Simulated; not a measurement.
# Pt3, revPBE: a self-consistent calculation at fixed positions

Program: an electronic-structure code (development build), plane waves with its own PAW datasets. The cell is a crystal's, with a point defect. It was generated, and needn't be a real material.

## Input

Lengths are in Å, energies in eV and positions fractional. Keys for the starting density, mixing and convergence are left out.

```yaml
crystal:
  lattice:
    - [4.071207, 0.096136, 0.006671]
    - [0.096136, 4.153389, -0.00039]
    - [0.006671, -0.00039, 4.167333]
  atoms:
    - { symbol: Pt, position: [0.983944, 0.50441, 0.60175] }
    - { symbol: Pt, position: [0.566571, 0.922139, 0.504025] }
    - { symbol: Pt, position: [0.52986, 0.395061, 0.968877] }
kpoints:
  mp_grid: { grid: [5, 4, 4], shift: [0.5, 0.5, 0.5] }
magnetization:
  spin_polarized: false
scf:
  occupations: { method: fermi_dirac }
  lower_state_search: "off"
hamiltonian:
  pseudopotentials: { kind: paw }
  xc: revpbe
basis:
  ecutwfc: 420
```

## Result

- Free energy: -37595.7549 eV per cell, -12531.9183 eV per atom (its zero depends on the PAW datasets)
- Energy extrapolated to zero smearing: -37595.6681 eV per cell
- Valence electrons: 54
- k-points at the start of the run: 40
- Spin: not polarised

Electrons near each atom are the smooth valence density's integral over a sphere (radii in Å: Pt 1.40). The spheres may overlap, only waves up to 11 Å⁻¹ are summed, and the values aren't ionic charges.

| Atom | Electrons |
|---|---|
| Pt 1 | 16.89 |
| Pt 2 | 16.76 |
| Pt 3 | 16.76 |

Long-wave Fourier components of the smooth valence density, as its integral over the cell times exp(-iG·r), in electrons:

| h k l | d, Å | Re | Im |
|---|---|---|---|
| 0 0 1 | 4.167 | -11.1 | 11.2 |
| 0 1 0 | 4.150 | -12.3 | -1.51 |
| 1 0 0 | 4.068 | -12.1 | 9.36 |
| 1 1 0 | 2.975 | -11.8 | 3.28 |
| 0 1 -1 | 2.941 | -10.0 | -3.83 |
| 0 1 1 | 2.940 | -8.06 | -19.3 |
| 1 0 1 | 2.916 | -10.0 | 0.69 |
| 1 0 -1 | 2.906 | -7.75 | -7.15 |
| 1 -1 0 | 2.839 | -9.68 | -0.94 |
| 1 1 1 | 2.424 | 22.3 | 1.10 |
| 1 1 -1 | 2.419 | 23.1 | 8.72 |
| 1 -1 1 | 2.349 | 18.5 | -15.6 |
| 1 -1 -1 | 2.344 | 15.1 | -7.69 |
| 0 0 2 | 2.084 | 15.1 | -4.19 |

This state isn't known to be the ground state.
